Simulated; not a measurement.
# NaCoO2, ωPBEh: a self-consistent calculation at fixed positions

Program: an electronic-structure code (development build), plane waves with its own PAW datasets. The cell is a known structure type with other elements put in, at an estimated volume. It was generated, and needn't be a real material.

## Input

Lengths are in Å, energies in eV and positions fractional. Keys for the starting density, mixing and convergence are left out.

```yaml
crystal:
  lattice:
    - [1.400261, 2.425322, 0.0]
    - [-1.400261, 2.425322, 0.0]
    - [0.0, -1.616881, 5.168788]
  atoms:
    - { symbol: Na, position: [0.0, 0.0, 0.0] }
    - { symbol: Co, position: [0.5, 0.5, 0.5], spin: 3.0 }
    - { symbol: O, position: [0.228, 0.228, 0.684] }
    - { symbol: O, position: [0.772, 0.772, 0.316] }
kpoints:
  mp_grid: { grid: [5, 5, 2], shift: [0, 0, 0] }
magnetization:
  spin_polarized: true
scf:
  occupations: { method: fermi_dirac }
hamiltonian:
  pseudopotentials: { kind: paw }
  xc: wpbeh
basis:
  ecutwfc: 420
```

## Result

The hybrid ran on the mesh above. Its free energy and density were then corrected to a 7×7×4 mesh, by adding the change that a PBE run showed between the two meshes.

- Free energy: -7747.7791 eV per cell, -1936.9448 eV per atom (its zero depends on the PAW datasets)
- Valence electrons: 38
- k-points at the start of the run: 18
- Spin: collinear, with every site's spin moment under 0.01 μB

Electrons near each atom are the smooth valence density's integral over a sphere (radii in Å: Na 1.40, Co 1.39, O 0.95). The spheres may overlap, only waves up to 11 Å⁻¹ are summed, and the values aren't ionic charges.

| Atom | Electrons |
|---|---|
| Na 1 | 8.69 |
| Co 2 | 18.39 |
| O 3 | 5.84 |
| O 4 | 5.84 |

Long-wave Fourier components of the smooth valence density, as its integral over the cell times exp(-iG·r), in electrons:

| h k l | d, Å | Re | Im |
|---|---|---|---|
| 0 0 1 | 5.169 | -11.6 | 0.00 |
| 0 0 2 | 2.584 | 12.1 | 0.00 |
| 0 1 0 | 2.396 | -3.93 | 0.00 |
| 1 0 0 | 2.396 | -3.93 | 0.00 |
| 1 1 -1 | 2.396 | -3.93 | 0.00 |
| 0 1 -1 | 2.315 | 9.56 | 0.00 |
| 1 0 -1 | 2.315 | 9.56 | 0.00 |
| 1 1 0 | 2.315 | 9.56 | 0.00 |
| 0 1 1 | 2.056 | 20.6 | 0.00 |
| 1 0 1 | 2.056 | 20.6 | 0.00 |
| 1 1 -2 | 2.056 | 20.6 | 0.00 |
| 0 1 -2 | 1.911 | -0.46 | 0.00 |
| 1 0 -2 | 1.911 | -0.46 | 0.00 |
| 1 1 1 | 1.911 | -0.46 | 0.00 |

This state isn't known to be the ground state. A hybrid can settle in a wrong state on a partly filled d or f shell, so these values are doubtful.
